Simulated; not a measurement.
# Sr2Au2Bi2, PBE with spin-orbit coupling: a self-consistent calculation at fixed positions

Program: an electronic-structure code (development build), plane waves with its own PAW datasets. The cell matches entry 1510602 of the Crystallography Open Database, at 0.998 times its volume per atom.

## Input

Lengths are in Å, energies in eV and positions fractional. Keys for the starting density, mixing and convergence are left out.

```yaml
crystal:
  lattice:
    - [2.396225, 4.150382, 0.0]
    - [-2.396225, 4.150382, 0.0]
    - [0.0, 0.0, 8.672387]
  atoms:
    - { symbol: Sr, position: [0.3333, 0.3334, 0.25] }
    - { symbol: Sr, position: [0.6666, 0.6667, 0.75] }
    - { symbol: Au, position: [0.0, 0.0, 0.0] }
    - { symbol: Au, position: [0.0, 0.0, 0.5] }
    - { symbol: Bi, position: [0.3333, 0.3334, 0.75] }
    - { symbol: Bi, position: [0.6666, 0.6667, 0.25] }
kpoints:
  mp_grid: { grid: [4, 4, 2], shift: [0.0, 0.0, 0.0] }
magnetization:
  noncollinear: true
  spin_orbit: true
scf:
  occupations: { method: cold, width: 0.1596 }
hamiltonian:
  pseudopotentials: { kind: paw_fr }
  xc: pbe
basis:
  ecutwfc: 420
```

## Result

- Free energy: -58338.4550 eV per cell, -9723.0758 eV per atom (its zero depends on the PAW datasets)
- Energy extrapolated to zero smearing: -58338.4632 eV per cell
- Valence electrons: 88
- k-points at the start of the run: 14
- Spin: spinor wavefunctions, with every site's spin moment under 0.01 μB

Electrons near each atom are the smooth valence density's integral over a sphere (radii in Å: Sr 1.40, Au 1.40, Bi 1.40). The spheres may overlap, only waves up to 11 Å⁻¹ are summed, and the values aren't ionic charges.

| Atom | Electrons |
|---|---|
| Sr 1 | 8.28 |
| Sr 2 | 8.28 |
| Au 3 | 17.68 |
| Au 4 | 17.68 |
| Bi 5 | 13.08 |
| Bi 6 | 13.08 |

Long-wave Fourier components of the smooth valence density, as its integral over the cell times exp(-iG·r), in electrons:

| h k l | d, Å | Re | Im |
|---|---|---|---|
| 0 0 2 | 4.336 | -4.88 | 0.00 |
| 0 1 0 | 4.150 | 12.6 | 0.01 |
| 1 0 0 | 4.150 | 12.6 | -0.01 |
| 1 1 0 | 4.150 | 12.6 | 0.00 |
| 0 1 1 | 3.744 | 6.86 | 0.00 |
| 0 1 -1 | 3.744 | -6.86 | 0.00 |
| 1 0 1 | 3.744 | 6.86 | 0.00 |
| 1 0 -1 | 3.744 | -6.86 | 0.00 |
| 1 1 1 | 3.744 | -6.86 | 0.00 |
| 1 1 -1 | 3.744 | 6.86 | 0.00 |
| 0 1 2 | 2.998 | 36.0 | 0.00 |
| 0 1 -2 | 2.998 | 36.0 | 0.00 |
| 1 0 2 | 2.998 | 36.0 | 0.00 |
| 1 0 -2 | 2.998 | 36.0 | 0.00 |

This state isn't known to be the ground state.
